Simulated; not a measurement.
# SiC3H6, r2SCAN: a self-consistent calculation at fixed positions

Program: an electronic-structure code (development build), plane waves with its own PAW datasets. The system is an isolated atom, molecule or cluster in a periodic box.

## Input

Lengths are in Å, energies in eV and positions fractional. Keys for the starting density, mixing and convergence are left out.

```yaml
crystal:
  lattice:
    - [10.470458, 0.0, 0.0]
    - [0.0, 9.695012, 0.0]
    - [0.0, 0.0, 13.706717]
  atoms:
    - { symbol: Si, position: [0.571076359, 0.461960374, 0.623735316] }
    - { symbol: C, position: [0.577788609, 0.47082959, 0.518819151] }
    - { symbol: C, position: [0.566301175, 0.485306357, 0.393521624] }
    - { symbol: C, position: [0.434474654, 0.496229283, 0.360176184] }
    - { symbol: H, position: [0.571630772, 0.434126255, 0.712301055] }
    - { symbol: H, position: [0.623377703, 0.411150632, 0.365950416] }
    - { symbol: H, position: [0.602392937, 0.593253911, 0.39087052] }
    - { symbol: H, position: [0.376622297, 0.406746089, 0.393093504] }
    - { symbol: H, position: [0.423413122, 0.488910287, 0.287698945] }
    - { symbol: H, position: [0.388378205, 0.576672861, 0.387581505] }
kpoints:
  mp_grid: { grid: [1, 1, 1], shift: [0.0, 0.0, 0.0] }
magnetization:
  spin_polarized: false
scf:
  occupations: { method: fermi_dirac, width: 0.0468 }
  lower_state_search: "off"
hamiltonian:
  pseudopotentials: { kind: paw }
  xc: r2scan
basis:
  ecutwfc: 500
```

## Result

- Free energy: -1482.8443 eV per cell, -148.2844 eV per atom (its zero depends on the PAW datasets)
- Energy extrapolated to zero smearing: -1482.8443 eV per cell
- Valence electrons: 22
- k-points at the start of the run: 1
- Spin: not polarised

Electrons near each atom are the smooth valence density's integral over a sphere (radii in Å: Si 1.40, C 1.06, H 0.66). The spheres may overlap, only waves up to 11 Å⁻¹ are summed, and the values aren't ionic charges.

| Atom | Electrons |
|---|---|
| Si 1 | 4.69 |
| C 2 | 4.01 |
| C 3 | 4.57 |
| C 4 | 4.89 |
| H 5 | 0.84 |
| H 6 | 0.99 |
| H 7 | 0.86 |
| H 8 | 0.82 |
| H 9 | 1.00 |
| H 10 | 1.02 |

Long-wave Fourier components of the smooth valence density, as its integral over the cell times exp(-iG·r), in electrons:

| h k l | d, Å | Re | Im |
|---|---|---|---|
| 0 0 1 | 13.707 | -15.6 | -4.97 |
| 1 0 0 | 10.470 | -18.2 | 3.31 |
| 0 1 0 | 9.695 | -19.9 | -2.48 |
| 1 0 1 | 8.321 | 10.7 | 1.16 |
| 1 0 -1 | 8.321 | 15.1 | -7.09 |
| 0 1 1 | 7.915 | 14.6 | 6.40 |
| 0 1 -1 | 7.915 | 13.6 | -3.00 |
| 1 1 0 | 7.114 | 17.3 | -0.89 |
| 1 -1 0 | 7.114 | 15.7 | -4.94 |
| 0 0 2 | 6.853 | 2.89 | 6.63 |
| 1 1 1 | 6.314 | -10.7 | -2.27 |
| 1 1 -1 | 6.314 | -13.8 | 4.85 |
| 1 -1 1 | 6.314 | -8.64 | -0.25 |
| 1 -1 -1 | 6.314 | -13.6 | 8.34 |

This state isn't known to be the ground state.
